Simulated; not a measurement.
# Nb5Pd4P4, a composed functional: a self-consistent calculation at fixed positions

Program: an electronic-structure code (development build), plane waves with its own PAW datasets. The cell is strained, with displaced atoms. It was generated, and needn't be a real material.

## Input

Lengths are in Å, energies in eV and positions fractional. Keys for the starting density, mixing and convergence are left out.

```yaml
crystal:
  lattice:
    - [0.014437, 0.009468, 3.395173]
    - [4.911331, -5.221166, 1.704627]
    - [4.83303, 5.157302, -1.66372]
  atoms:
    - { symbol: Nb, position: [0.001058, 0.005135, 0.996444] }
    - { symbol: Nb, position: [0.380382, 0.93041, 0.689173] }
    - { symbol: Nb, position: [0.31147, 0.314321, 0.928182] }
    - { symbol: Nb, position: [0.614443, 0.062239, 0.313096] }
    - { symbol: Nb, position: [0.695568, 0.688721, 0.071023] }
    - { symbol: Pd, position: [0.103481, 0.296501, 0.519989] }
    - { symbol: Pd, position: [0.403953, 0.477155, 0.294821] }
    - { symbol: Pd, position: [0.871572, 0.710798, 0.474896] }
    - { symbol: Pd, position: [0.597582, 0.520389, 0.702129] }
    - { symbol: P, position: [0.241627, 0.815748, 0.304943] }
    - { symbol: P, position: [0.049324, 0.702916, 0.812611] }
    - { symbol: P, position: [0.773789, 0.177127, 0.693269] }
    - { symbol: P, position: [0.927671, 0.302685, 0.180632] }
kpoints:
  mp_grid: { grid: [6, 3, 3], shift: [0.0, 0.5, 0.0] }
magnetization:
  spin_polarized: false
scf:
  occupations: { method: fermi_dirac }
  lower_state_search: "off"
hamiltonian:
  pseudopotentials: { kind: paw }
  xc:
    exchange: { pbe: { weight: 1.0, kappa: 0.833, mu: 0.1638 } }
    correlation: { pbe: { weight: 1.0, beta: 0.0796 } }
basis:
  ecutwfc: 420
```

## Result

- Free energy: -53250.5637 eV per cell, -4096.1972 eV per atom (its zero depends on the PAW datasets)
- Energy extrapolated to zero smearing: -53250.4692 eV per cell
- Valence electrons: 157
- k-points at the start of the run: 28
- Spin: not polarised

Electrons near each atom are the smooth valence density's integral over a sphere (radii in Å: Nb 1.40, Pd 1.40, P 1.39). The spheres may overlap, only waves up to 11 Å⁻¹ are summed, and the values aren't ionic charges.

| Atom | Electrons |
|---|---|
| Nb 1 | 11.91 |
| Nb 2 | 11.79 |
| Nb 3 | 11.72 |
| Nb 4 | 11.71 |
| Nb 5 | 11.70 |
| Pd 6 | 18.00 |
| Pd 7 | 18.04 |
| Pd 8 | 18.08 |
| Pd 9 | 18.00 |
| P 10 | 5.77 |
| P 11 | 5.70 |
| P 12 | 5.66 |
| P 13 | 5.74 |

Long-wave Fourier components of the smooth valence density, as its integral over the cell times exp(-iG·r), in electrons:

| h k l | d, Å | Re | Im |
|---|---|---|---|
| 0 1 0 | 7.152 | -17.0 | 0.27 |
| 0 0 1 | 7.062 | -18.3 | -0.19 |
| 0 1 -1 | 5.194 | 10.4 | -0.86 |
| 0 1 1 | 4.872 | 11.5 | -0.23 |
| 0 2 0 | 3.576 | 3.43 | 1.64 |
| 0 0 2 | 3.531 | 3.07 | 0.78 |
| 0 2 -1 | 3.276 | 12.7 | -1.60 |
| 0 1 -2 | 3.249 | 3.12 | -1.38 |
| 1 0 0 | 3.232 | -6.44 | 1.69 |
| 1 1 -1 | 3.222 | -6.79 | 0.28 |
| 1 1 0 | 3.215 | -7.69 | -1.39 |
| 1 0 -1 | 3.198 | -5.65 | -1.80 |
| 0 2 1 | 3.111 | 3.03 | -1.00 |
| 0 1 2 | 3.089 | 12.2 | 0.29 |

This state isn't known to be the ground state.
